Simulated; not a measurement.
# Tl4Pd2Sr2, r2SCAN: a self-consistent calculation at fixed positions

Program: an electronic-structure code (development build), plane waves with its own PAW datasets. The cell is disordered. It was generated, and needn't be a real material.

## Input

Lengths are in Å, energies in eV and positions fractional. Keys for the starting density, mixing and convergence are left out.

```yaml
crystal:
  lattice:
    - [4.936273, 0.250567, -0.870799]
    - [-0.403858, 6.460899, -0.458651]
    - [-0.008443, 0.183979, 6.290573]
  atoms:
    - { symbol: Tl, position: [0.707347, 0.864886, 0.101012] }
    - { symbol: Tl, position: [0.284687, 0.15179, 0.827476] }
    - { symbol: Tl, position: [0.724517, 0.309425, 0.152298] }
    - { symbol: Tl, position: [0.586754, 0.619749, 0.715358] }
    - { symbol: Pd, position: [0.752578, 0.025175, 0.679132] }
    - { symbol: Pd, position: [0.049734, 0.704097, 0.545553] }
    - { symbol: Sr, position: [0.196, 0.580583, 0.047896] }
    - { symbol: Sr, position: [0.255064, 0.070662, 0.319757] }
kpoints:
  mp_grid: { grid: [4, 3, 3], shift: [0.0, 0.5, 0.5] }
magnetization:
  spin_polarized: false
scf:
  occupations: { method: gaussian, width: 0.1658 }
  lower_state_search: "off"
hamiltonian:
  pseudopotentials: { kind: paw }
  xc: r2scan
basis:
  ecutwfc: 500
```

## Result

- Free energy: -66915.8311 eV per cell, -8364.4789 eV per atom (its zero depends on the PAW datasets)
- Energy extrapolated to zero smearing: -66915.8008 eV per cell
- Valence electrons: 108
- k-points at the start of the run: 19
- Spin: not polarised

Electrons near each atom are the smooth valence density's integral over a sphere (radii in Å: Tl 1.40, Pd 1.40, Sr 1.40). The spheres may overlap, only waves up to 11 Å⁻¹ are summed, and the values aren't ionic charges.

| Atom | Electrons |
|---|---|
| Tl 1 | 11.52 |
| Tl 2 | 11.44 |
| Tl 3 | 11.45 |
| Tl 4 | 11.41 |
| Pd 5 | 17.26 |
| Pd 6 | 17.22 |
| Sr 7 | 8.16 |
| Sr 8 | 8.16 |

Long-wave Fourier components of the smooth valence density, as its integral over the cell times exp(-iG·r), in electrons:

| h k l | d, Å | Re | Im |
|---|---|---|---|
| 0 1 0 | 6.484 | 13.3 | 10.1 |
| 0 0 1 | 6.193 | -0.33 | 14.6 |
| 1 0 0 | 4.943 | 1.92 | 11.8 |
| 0 1 -1 | 4.575 | 2.85 | -18.2 |
| 0 1 1 | 4.387 | -9.09 | -7.23 |
| 1 0 -1 | 4.238 | -10.0 | 5.38 |
| 1 -1 0 | 3.943 | -0.15 | -1.06 |
| 1 1 0 | 3.918 | -4.05 | 18.2 |
| 1 1 -1 | 3.586 | 2.43 | -6.46 |
| 1 0 1 | 3.573 | -15.2 | -0.80 |
| 1 -1 -1 | 3.510 | 11.4 | -0.74 |
| 0 2 0 | 3.242 | -1.19 | -20.7 |
| 1 -1 1 | 3.168 | -3.78 | 19.3 |
| 0 0 2 | 3.096 | -7.31 | -25.6 |

This state isn't known to be the ground state.
